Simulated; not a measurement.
# Cs2FeF6Na, PBE: a self-consistent calculation at fixed positions

Program: an electronic-structure code (development build), plane waves with its own PAW datasets. The cell is strained, with displaced atoms. It was generated, and needn't be a real material.

## Input

Lengths are in Å, energies in eV and positions fractional. Keys for the starting density, mixing and convergence are left out.

```yaml
crystal:
  lattice:
    - [-0.076309, 4.585427, 4.377892]
    - [4.578406, -0.088518, 4.390101]
    - [4.49356, 4.51279, -0.003672]
  atoms:
    - { symbol: Cs, position: [0.26381, 0.248809, 0.268525] }
    - { symbol: Cs, position: [0.764475, 0.742064, 0.738593] }
    - { symbol: Fe, position: [0.003786, 0.005119, 0.022831] }
    - { symbol: F, position: [0.752199, 0.207395, 0.235486] }
    - { symbol: F, position: [0.236937, 0.756178, 0.205025] }
    - { symbol: F, position: [0.231666, 0.789016, 0.740805] }
    - { symbol: F, position: [0.790907, 0.240661, 0.761602] }
    - { symbol: F, position: [0.211016, 0.204817, 0.780771] }
    - { symbol: F, position: [0.758933, 0.775644, 0.203188] }
    - { symbol: Na, position: [0.514423, 0.491512, 0.532453] }
kpoints:
  mp_grid: { grid: [4, 4, 4], shift: [0.5, 0.5, 0.0] }
magnetization:
  spin_polarized: false
scf:
  occupations: { method: fermi_dirac, width: 0.1124 }
  lower_state_search: "off"
hamiltonian:
  pseudopotentials: { kind: paw }
  xc: pbe
basis:
  ecutwfc: 420
```

## Result

- Free energy: -22165.4829 eV per cell, -2216.5483 eV per atom (its zero depends on the PAW datasets)
- Energy extrapolated to zero smearing: -22165.3328 eV per cell
- Valence electrons: 85
- k-points at the start of the run: 32
- Spin: not polarised

Electrons near each atom are the smooth valence density's integral over a sphere (radii in Å: Cs 1.40, Fe 1.40, F 0.96, Na 1.40). The spheres may overlap, only waves up to 11 Å⁻¹ are summed, and the values aren't ionic charges.

| Atom | Electrons |
|---|---|
| Cs 1 | 6.70 |
| Cs 2 | 6.70 |
| Fe 3 | 15.89 |
| F 4 | 6.67 |
| F 5 | 6.66 |
| F 6 | 6.64 |
| F 7 | 6.65 |
| F 8 | 6.70 |
| F 9 | 6.65 |
| Na 10 | 8.23 |

Long-wave Fourier components of the smooth valence density, as the integral over the cell of the density times exp(-iG·r), in electrons:

| h k l | d, Å | Re | Im |
|---|---|---|---|
| 0 1 0 | 5.282 | 12.7 | -0.55 |
| 1 0 0 | 5.262 | 11.1 | 0.46 |
| 0 0 1 | 5.156 | 10.6 | 0.10 |
| 1 1 1 | 5.151 | 15.5 | 0.06 |
| 1 0 1 | 4.591 | 22.9 | 0.01 |
| 0 1 1 | 4.572 | 22.9 | -1.73 |
| 1 1 0 | 4.386 | 23.6 | -2.46 |
| 1 -1 0 | 3.298 | 14.9 | -0.67 |
| 1 1 2 | 3.184 | 13.6 | -8.32 |
| 0 1 -1 | 3.177 | 14.6 | 3.58 |
| 1 2 1 | 3.168 | 15.1 | -8.21 |
| 2 1 1 | 3.166 | 14.7 | -6.46 |
| 1 0 -1 | 3.162 | 14.1 | -0.65 |
| 1 -1 1 | 2.785 | 6.57 | 1.33 |

This state isn't known to be the ground state. Spin polarisation was switched off, and a magnetic state may lie much lower.
